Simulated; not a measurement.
# Rh2Sc3S8Na, a composed functional: a self-consistent calculation at fixed positions

Program: an electronic-structure code (development build), plane waves with its own PAW datasets. The cell is a known structure type with other elements put in, at an estimated volume. It was generated, and needn't be a real material.

## Input

Lengths are in Å, energies in eV and positions fractional. Keys for the starting density, mixing and convergence are left out.

```yaml
crystal:
  lattice:
    - [3.770066, 6.529946, 0.0]
    - [-3.770066, 6.529946, 0.0]
    - [0.0, 0.0, 6.03926]
  atoms:
    - { symbol: Rh, position: [0.66667, 0.66666, 0.39747] }
    - { symbol: Rh, position: [0.33333, 0.33334, 0.60253] }
    - { symbol: Sc, position: [0.5, 0.5, 0.0] }
    - { symbol: Sc, position: [0.0, 0.5, 0.0] }
    - { symbol: Sc, position: [0.5, 0.0, 0.0] }
    - { symbol: S, position: [0.66667, 0.66666, 0.76784] }
    - { symbol: S, position: [0.33333, 0.33334, 0.23216] }
    - { symbol: S, position: [0.3558, 0.8221, 0.23651] }
    - { symbol: S, position: [0.8221, 0.3558, 0.23651] }
    - { symbol: S, position: [0.8221, 0.8221, 0.23651] }
    - { symbol: S, position: [0.1779, 0.1779, 0.76349] }
    - { symbol: S, position: [0.1779, 0.6442, 0.76349] }
    - { symbol: S, position: [0.6442, 0.1779, 0.76349] }
    - { symbol: Na, position: [0.0, 0.0, 0.5] }
kpoints:
  mp_grid: { grid: [3, 3, 3], shift: [0.0, 0.0, 0.5] }
magnetization:
  spin_polarized: false
scf:
  occupations: { method: fermi_dirac }
  lower_state_search: "off"
hamiltonian:
  pseudopotentials: { kind: paw }
  xc: { exchange: r2scan, correlation: pbe }
basis:
  ecutwfc: 500
```

## Result

- Free energy: -28005.0982 eV per cell, -2000.3642 eV per atom (its zero depends on the PAW datasets)
- Energy extrapolated to zero smearing: -28004.9602 eV per cell
- Valence electrons: 124
- k-points at the start of the run: 7
- Spin: not polarised

Electrons near each atom are the smooth valence density's integral over a sphere (radii in Å: Rh 1.40, Sc 1.40, S 1.32, Na 1.40). The spheres may overlap, only waves up to 11 Å⁻¹ are summed, and the values aren't ionic charges.

| Atom | Electrons |
|---|---|
| Rh 1 | 16.55 |
| Rh 2 | 16.55 |
| Sc 3 | 9.59 |
| Sc 4 | 9.59 |
| Sc 5 | 9.59 |
| S 6 | 5.58 |
| S 7 | 5.58 |
| S 8 | 5.47 |
| S 9 | 5.47 |
| S 10 | 5.47 |
| S 11 | 5.47 |
| S 12 | 5.47 |
| S 13 | 5.47 |
| Na 14 | 8.28 |

Long-wave Fourier components of the smooth valence density, as its integral over the cell times exp(-iG·r), in electrons:

| h k l | d, Å | Re | Im |
|---|---|---|---|
| 0 1 0 | 6.530 | -18.8 | 0.00 |
| 1 0 0 | 6.530 | -18.8 | 0.00 |
| 1 1 0 | 6.530 | -18.8 | 0.00 |
| 0 0 1 | 6.039 | -0.69 | 0.00 |
| 0 1 1 | 4.434 | 9.93 | 0.00 |
| 0 1 -1 | 4.434 | -20.5 | 0.00 |
| 1 0 1 | 4.434 | 9.93 | 0.00 |
| 1 0 -1 | 4.434 | -20.5 | 0.00 |
| 1 1 1 | 4.434 | -20.5 | 0.00 |
| 1 1 -1 | 4.434 | 9.93 | 0.00 |
| 1 2 0 | 3.770 | 24.9 | 0.00 |
| 1 -1 0 | 3.770 | 24.9 | 0.00 |
| 2 1 0 | 3.770 | 24.9 | 0.00 |
| 0 2 0 | 3.265 | 3.53 | 0.00 |

This state isn't known to be the ground state.
